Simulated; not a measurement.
# Ti4, PBE: a self-consistent calculation at fixed positions

Program: an electronic-structure code (development build), plane waves with its own PAW datasets. The cell is strained, with displaced atoms. It was generated, and needn't be a real material.

## Input

Lengths are in Å, energies in eV and positions fractional. Keys for the starting density, mixing and convergence are left out.

```yaml
crystal:
  lattice:
    - [4.508903, 2.610077, 0.019675]
    - [-1.479292, 2.569069, -0.017902]
    - [0.030168, -0.015773, 4.713451]
  atoms:
    - { symbol: Ti, position: [0.178337, 0.5326, 0.241598] }
    - { symbol: Ti, position: [0.672296, 0.965494, 0.275523] }
    - { symbol: Ti, position: [0.352596, 0.023074, 0.726127] }
    - { symbol: Ti, position: [0.814974, 0.543213, 0.72098] }
kpoints:
  mp_grid: { grid: [4, 6, 4], shift: [0.5, 0.0, 0.0] }
magnetization:
  spin_polarized: false
scf:
  occupations: { method: fermi_dirac }
  lower_state_search: "off"
hamiltonian:
  pseudopotentials: { kind: paw }
  xc: pbe
basis:
  ecutwfc: 420
```

## Result

- Free energy: -9998.3628 eV per cell, -2499.5907 eV per atom (its zero depends on the PAW datasets)
- Energy extrapolated to zero smearing: -9998.2770 eV per cell
- Valence electrons: 48
- k-points at the start of the run: 48
- Spin: not polarised

Electrons near each atom are the smooth valence density's integral over a sphere (radii in Å: Ti 1.40). The spheres may overlap, only waves up to 11 Å⁻¹ are summed, and the values aren't ionic charges.

| Atom | Electrons |
|---|---|
| Ti 1 | 10.83 |
| Ti 2 | 10.95 |
| Ti 3 | 10.90 |
| Ti 4 | 10.91 |

Long-wave Fourier components of the smooth valence density, as its integral over the cell times exp(-iG·r), in electrons:

| h k l | d, Å | Re | Im |
|---|---|---|---|
| 1 0 0 | 5.210 | -2.39 | 1.03 |
| 0 0 1 | 4.713 | -4.25 | -0.13 |
| 1 0 1 | 3.509 | -0.18 | -3.41 |
| 1 0 -1 | 3.482 | 2.08 | -0.51 |
| 0 1 0 | 2.964 | 0.21 | 3.91 |
| 2 0 0 | 2.605 | -13.8 | 0.50 |
| 1 1 0 | 2.579 | -14.2 | 1.58 |
| 1 -1 0 | 2.574 | -9.54 | -0.71 |
| 0 1 -1 | 2.523 | -2.95 | -0.60 |
| 0 1 1 | 2.496 | 0.68 | -0.07 |
| 0 0 2 | 2.357 | -22.2 | -2.56 |
| 2 0 1 | 2.287 | -17.0 | 0.23 |
| 1 -1 1 | 2.273 | 20.6 | 2.59 |
| 2 0 -1 | 2.272 | 19.4 | -2.27 |

This state isn't known to be the ground state.
